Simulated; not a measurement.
# Th2Mg4, a composed functional: a self-consistent calculation at fixed positions

Program: an electronic-structure code (development build), plane waves with its own PAW datasets. The cell is strained, with displaced atoms. It was generated, and needn't be a real material.

## Input

Lengths are in Å, energies in eV and positions fractional. Keys for the starting density, mixing and convergence are left out.

```yaml
crystal:
  lattice:
    - [-0.009132, 4.270934, 4.249591]
    - [4.380861, -0.067307, 4.307766]
    - [4.359224, 4.307471, -0.045669]
  atoms:
    - { symbol: Th, position: [0.027031, 0.025011, 0.014909] }
    - { symbol: Th, position: [0.160483, 0.266745, 0.267499] }
    - { symbol: Mg, position: [0.643247, 0.662132, 0.625623] }
    - { symbol: Mg, position: [0.137065, 0.652481, 0.609687] }
    - { symbol: Mg, position: [0.609448, 0.607687, 0.09519] }
    - { symbol: Mg, position: [0.653413, 0.115153, 0.657223] }
kpoints:
  mp_grid: { grid: [2, 2, 2], shift: [0, 0, 0] }
magnetization:
  spin_polarized: false
scf:
  occupations: { method: fermi_dirac }
hamiltonian:
  pseudopotentials: { kind: paw }
  xc: { exchange: pbe, correlation: pbe, exx: { coeff: 0.232 } }
basis:
  ecutwfc: 420
```

## Result

The hybrid ran on the mesh above. Its free energy and density were then corrected to a 4×4×4 mesh, by adding the change that a PBE run showed between the two meshes.

- Free energy: -34160.9801 eV per cell, -5693.4967 eV per atom (its zero depends on the PAW datasets)
- Valence electrons: 64
- k-points at the start of the run: 8
- Spin: not polarised

Electrons near each atom are the smooth valence density's integral over a sphere (radii in Å: Th 1.40, Mg 1.40). The spheres may overlap, only waves up to 11 Å⁻¹ are summed, and the values aren't ionic charges.

| Atom | Electrons |
|---|---|
| Th 1 | 8.47 |
| Th 2 | 8.48 |
| Mg 3 | 8.97 |
| Mg 4 | 8.97 |
| Mg 5 | 9.02 |
| Mg 6 | 9.00 |

Long-wave Fourier components of the smooth valence density, as its integral over the cell times exp(-iG·r), in electrons:

| h k l | d, Å | Re | Im |
|---|---|---|---|
| 0 1 0 | 5.060 | -2.89 | 5.16 |
| 0 0 1 | 5.027 | -3.51 | 5.54 |
| 1 0 0 | 4.969 | 0.38 | 4.96 |
| 1 1 1 | 4.955 | -5.80 | -9.32 |
| 0 1 1 | 4.375 | -3.89 | -0.43 |
| 1 0 1 | 4.322 | -6.07 | -4.43 |
| 1 1 0 | 4.301 | 2.23 | -4.79 |
| 0 1 -1 | 3.086 | 7.55 | -5.10 |
| 1 -1 0 | 3.085 | 7.08 | 4.16 |
| 1 2 1 | 3.071 | 6.98 | 5.82 |
| 1 1 2 | 3.064 | 7.57 | -6.39 |
| 1 0 -1 | 3.063 | 6.86 | 3.31 |
| 2 1 1 | 3.012 | 4.39 | 5.59 |
| 0 2 1 | 2.644 | 18.0 | 5.17 |

This state isn't known to be the ground state.
